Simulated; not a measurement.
# K2V2F8, PBEsol: a self-consistent calculation at fixed positions

Program: an electronic-structure code (development build), plane waves with its own PAW datasets. The cell is a known structure type with other elements put in, at an estimated volume. It was generated, and needn't be a real material.

## Input

Lengths are in Å, energies in eV and positions fractional. Keys for the starting density, mixing and convergence are left out.

```yaml
crystal:
  lattice:
    - [4.99320432, 0.0, 0.0]
    - [0.0, 4.99320432, 0.0]
    - [0.0, 0.0, 6.09633607]
  atoms:
    - { symbol: K, position: [0.0, 0.5, 0.5] }
    - { symbol: K, position: [0.5, 0.0, 0.5] }
    - { symbol: V, position: [0.0, 0.0, 0.0] }
    - { symbol: V, position: [0.5, 0.5, 0.0] }
    - { symbol: F, position: [0.0, 0.0, 0.283] }
    - { symbol: F, position: [0.5, 0.5, 0.717] }
    - { symbol: F, position: [0.0, 0.0, 0.717] }
    - { symbol: F, position: [0.5, 0.5, 0.283] }
    - { symbol: F, position: [0.2984, 0.7984, 0.0] }
    - { symbol: F, position: [0.2016, 0.2984, 0.0] }
    - { symbol: F, position: [0.7016, 0.2016, 0.0] }
    - { symbol: F, position: [0.7984, 0.7016, 0.0] }
kpoints:
  mp_grid: { grid: [4, 4, 3], shift: [0.0, 0.0, 0.5] }
magnetization:
  spin_polarized: false
scf:
  occupations: { method: fermi_dirac }
  lower_state_search: "off"
hamiltonian:
  pseudopotentials: { kind: paw }
  xc: pbesol
basis:
  ecutwfc: 420
```

## Result

- Free energy: -15214.3287 eV per cell, -1267.8607 eV per atom (its zero depends on the PAW datasets)
- Energy extrapolated to zero smearing: -15214.1559 eV per cell
- Valence electrons: 100
- k-points at the start of the run: 12
- Spin: not polarised

Electrons near each atom are the smooth valence density's integral over a sphere (radii in Å: K 1.40, V 1.40, F 0.96). The spheres may overlap, only waves up to 11 Å⁻¹ are summed, and the values aren't ionic charges.

| Atom | Electrons |
|---|---|
| K 1 | 7.82 |
| K 2 | 7.82 |
| V 3 | 15.37 |
| V 4 | 15.37 |
| F 5 | 6.81 |
| F 6 | 6.81 |
| F 7 | 6.81 |
| F 8 | 6.81 |
| F 9 | 6.86 |
| F 10 | 6.86 |
| F 11 | 6.86 |
| F 12 | 6.86 |

Long-wave Fourier components of the smooth valence density, as its integral over the cell times exp(-iG·r), in electrons:

| h k l | d, Å | Re | Im |
|---|---|---|---|
| 0 0 1 | 6.096 | 28.7 | 0.00 |
| 1 1 0 | 3.531 | 28.5 | 0.00 |
| 1 -1 0 | 3.531 | 28.5 | 0.00 |
| 1 1 1 | 3.055 | 20.4 | 0.00 |
| 1 1 -1 | 3.055 | 20.4 | 0.00 |
| 1 -1 1 | 3.055 | 20.4 | 0.00 |
| 1 -1 -1 | 3.055 | 20.4 | 0.00 |
| 0 0 2 | 3.048 | 28.8 | 0.00 |
| 0 2 0 | 2.497 | 26.3 | 0.00 |
| 2 0 0 | 2.497 | 26.3 | 0.00 |
| 0 2 1 | 2.310 | -12.9 | 0.00 |
| 0 2 -1 | 2.310 | -12.9 | 0.00 |
| 2 0 1 | 2.310 | -12.9 | 0.00 |
| 2 0 -1 | 2.310 | -12.9 | 0.00 |

This state isn't known to be the ground state.
